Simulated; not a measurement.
# OBe, PBE: a self-consistent calculation at fixed positions

Program: an electronic-structure code (development build), plane waves with its own PAW datasets. The system is an isolated atom, molecule or cluster in a periodic box.

## Input

Lengths are in Å, energies in eV and positions fractional. Keys for the starting density, mixing and convergence are left out.

```yaml
crystal:
  lattice:
    - [11.856179, 0.0, 0.0]
    - [0.0, 11.647037, 0.0]
    - [0.0, 0.0, 12.062615]
  atoms:
    - { symbol: O, position: [0.477359873, 0.461920933, 0.461504835], spin: 2.0 }
    - { symbol: Be, position: [0.522640127, 0.538079067, 0.538495165], spin: 0.0 }
kpoints:
  mp_grid: { grid: [1, 1, 1], shift: [0.0, 0.0, 0.0] }
magnetization:
  spin_polarized: true
scf:
  occupations: { method: fermi_dirac, width: 0.0992 }
hamiltonian:
  pseudopotentials: { kind: paw }
  xc: pbe
basis:
  ecutwfc: 420
```

## Result

- Free energy: -656.0966 eV per cell, -328.0483 eV per atom (its zero depends on the PAW datasets)
- Energy extrapolated to zero smearing: -656.0898 eV per cell
- Valence electrons: 8
- k-points at the start of the run: 1
- Spin: collinear, with every site's spin moment under 0.01 μB

Electrons near each atom are the smooth valence density's integral over a sphere (radii in Å: O 0.95, Be 1.31). The spheres may overlap, only waves up to 11 Å⁻¹ are summed, and the values aren't ionic charges.

| Atom | Electrons |
|---|---|
| O 1 | 5.56 |
| Be 2 | 2.88 |

Long-wave Fourier components of the smooth valence density, as its integral over the cell times exp(-iG·r), in electrons:

| h k l | d, Å | Re | Im |
|---|---|---|---|
| 0 0 1 | 12.063 | -7.53 | -1.36 |
| 1 0 0 | 11.856 | -7.64 | -0.81 |
| 0 1 0 | 11.647 | -7.52 | -1.35 |
| 1 0 1 | 8.456 | 6.99 | 2.09 |
| 1 0 -1 | 8.456 | 7.40 | -0.56 |
| 0 1 1 | 8.379 | 6.74 | 2.57 |
| 0 1 -1 | 8.379 | 7.42 | -0.01 |
| 1 1 0 | 8.309 | 6.98 | 2.07 |
| 1 -1 0 | 8.309 | 7.38 | -0.54 |
| 1 1 1 | 6.843 | -6.07 | -3.16 |
| 1 1 -1 | 6.843 | -7.10 | -0.76 |
| 1 -1 1 | 6.843 | -7.09 | -0.79 |
| 1 -1 -1 | 6.843 | -6.83 | 1.81 |
| 0 0 2 | 6.031 | 6.29 | 2.48 |

This state isn't known to be the ground state.
